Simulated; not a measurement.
# NiNLiPSc, PBE +U: a self-consistent calculation at fixed positions

Program: an electronic-structure code (development build), plane waves with its own PAW datasets. The cell is a stack of two films. It was generated, and needn't be a real material.

## Input

Lengths are in Å, energies in eV and positions fractional. Keys for the starting density, mixing and convergence are left out.

```yaml
crystal:
  lattice:
    - [3.738697, -0.021585, -0.082111]
    - [1.850653, 3.361108, -0.082182]
    - [-0.15786, -0.091299, 7.01441]
  atoms:
    - { symbol: Ni, position: [0.154242, 0.479809, 0.118069] }
    - { symbol: "N", position: [0.152333, 0.49113, 0.369565] }
    - { symbol: Li, position: [0.500961, 0.816901, 0.364573] }
    - { symbol: P, position: [0.614556, 0.798444, 0.830862] }
    - { symbol: Sc, position: [0.942758, 0.150239, 0.612197] }
kpoints:
  mp_grid: { grid: [6, 5, 3], shift: [0.0, 0.0, 0.0] }
magnetization:
  spin_polarized: true
  magnetic_field: 3.95
scf:
  occupations: { method: methfessel_paxton, width: 0.0588 }
hamiltonian:
  pseudopotentials: { kind: paw }
  xc: pbe
  hubbard:
    projectors: all-electron-ortho-atomic
    sites: [{ species: Ni, l: d, u: 3.08, j: 0.51 }]
basis:
  ecutwfc: 420
```

## Result

- Free energy: -9319.2443 eV per cell, -1863.8489 eV per atom (its zero depends on the PAW datasets)
- Energy extrapolated to zero smearing: -9319.2442 eV per cell
- Valence electrons: 42
- k-points at the start of the run: 46
- Spin: collinear
- Total spin moment of the cell: about 1.9 μB

Electrons near each atom are the smooth valence density's integral over a sphere (radii in Å: Ni 1.38, N 1.02, Li 1.40, P 1.39, Sc 1.40). The spheres may overlap, only waves up to 11 Å⁻¹ are summed, and the values aren't ionic charges. The spin moments are the program's own, from other spheres that don't overlap.

| Atom | Electrons | Spin moment, μB |
|---|---|---|
| Ni 1 | 17.48 | 1.22 |
| N 2 | 4.75 | 0.17 |
| Li 3 | 2.99 | 0.01 |
| P 4 | 4.38 | 0.13 |
| Sc 5 | 9.40 | 0.07 |

Eigenvalues of the Hubbard occupation matrices (spin up; spin down):

- Ni 1 3d: 0.94 0.99 0.99 0.99 1.00; 0.29 0.42 0.92 0.99 0.99

Long-wave Fourier components of the smooth valence density, as its integral over the cell times exp(-iG·r), in electrons:

| h k l | d, Å | Re | Im |
|---|---|---|---|
| 0 0 1 | 7.008 | 2.24 | -6.91 |
| 0 0 2 | 3.504 | 0.40 | -13.4 |
| 0 1 0 | 3.371 | -12.3 | -3.59 |
| 1 0 0 | 3.285 | 12.8 | -10.7 |
| 1 1 0 | 3.251 | -8.61 | 6.73 |
| 0 1 -1 | 3.068 | -12.3 | -11.6 |
| 1 1 -1 | 3.008 | -19.9 | -1.42 |
| 0 1 1 | 3.008 | -8.73 | 16.3 |
| 1 0 -1 | 3.005 | 12.4 | -4.73 |
| 1 0 1 | 2.944 | -11.4 | -9.84 |
| 1 1 1 | 2.893 | 1.22 | 18.8 |
| 0 1 -2 | 2.461 | 7.22 | -8.59 |
| 1 1 -2 | 2.446 | -5.27 | -0.06 |
| 1 0 -2 | 2.429 | 8.25 | 11.5 |

This state isn't known to be the ground state.
